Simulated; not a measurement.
# MoCl6K2Ti, PBE: a self-consistent calculation at fixed positions

Program: an electronic-structure code (development build), plane waves with its own PAW datasets. The cell is a crystal's, with a point defect. It was generated, and needn't be a real material.

## Input

Lengths are in Å, energies in eV and positions fractional. Keys for the starting density, mixing and convergence are left out.

```yaml
crystal:
  lattice:
    - [-0.027833, 5.084401, 5.061732]
    - [5.018564, 0.009894, 5.024005]
    - [5.072161, 5.100271, -0.043704]
  atoms:
    - { symbol: Mo, position: [0.995468, 0.994868, 0.017756] }
    - { symbol: Cl, position: [0.773004, 0.240562, 0.191163] }
    - { symbol: Cl, position: [0.225429, 0.76772, 0.242932] }
    - { symbol: Cl, position: [0.220451, 0.765788, 0.788571] }
    - { symbol: Cl, position: [0.755103, 0.251223, 0.769672] }
    - { symbol: Cl, position: [0.23654, 0.213518, 0.777669] }
    - { symbol: Cl, position: [0.772409, 0.769701, 0.203027] }
    - { symbol: K, position: [0.247419, 0.246893, 0.2769] }
    - { symbol: K, position: [0.744522, 0.754569, 0.746064] }
    - { symbol: Ti, position: [0.481623, 0.468799, 0.46635] }
kpoints:
  mp_grid: { grid: [3, 3, 3], shift: [0.0, 0.0, 0.5] }
magnetization:
  spin_polarized: false
scf:
  occupations: { method: fermi_dirac, width: 0.015 }
  lower_state_search: "off"
hamiltonian:
  pseudopotentials: { kind: paw }
  xc: pbe
basis:
  ecutwfc: 420
```

## Result

- Free energy: -17017.9424 eV per cell, -1701.7942 eV per atom (its zero depends on the PAW datasets)
- Energy extrapolated to zero smearing: -17017.9397 eV per cell
- Valence electrons: 86
- k-points at the start of the run: 14
- Spin: not polarised

Electrons near each atom are the smooth valence density's integral over a sphere (radii in Å: Mo 1.40, Cl 1.28, K 1.40, Ti 1.40). The spheres may overlap, only waves up to 11 Å⁻¹ are summed, and the values aren't ionic charges.

| Atom | Electrons |
|---|---|
| Mo 1 | 13.21 |
| Cl 2 | 6.46 |
| Cl 3 | 6.34 |
| Cl 4 | 6.31 |
| Cl 5 | 6.25 |
| Cl 6 | 6.33 |
| Cl 7 | 6.33 |
| K 8 | 7.78 |
| K 9 | 7.78 |
| Ti 10 | 10.54 |

Long-wave Fourier components of the smooth valence density, as its integral over the cell times exp(-iG·r), in electrons:

| h k l | d, Å | Re | Im |
|---|---|---|---|
| 0 0 1 | 5.898 | 7.60 | -2.93 |
| 1 0 0 | 5.874 | 5.85 | -0.75 |
| 1 1 1 | 5.831 | 8.82 | -5.45 |
| 0 1 0 | 5.816 | 5.69 | -1.54 |
| 1 0 1 | 5.087 | 17.4 | 3.92 |
| 1 1 0 | 5.064 | 17.8 | 3.15 |
| 0 1 1 | 5.059 | 17.8 | 3.79 |
| 1 0 -1 | 3.608 | 21.3 | 3.54 |
| 1 1 2 | 3.596 | 18.7 | 3.64 |
| 0 1 -1 | 3.591 | 20.4 | 1.51 |
| 2 1 1 | 3.587 | 18.6 | 4.48 |
| 1 -1 0 | 3.578 | 20.3 | -2.44 |
| 1 2 1 | 3.551 | 18.4 | 2.25 |
| 1 0 2 | 3.075 | 7.26 | -5.01 |

This state isn't known to be the ground state.
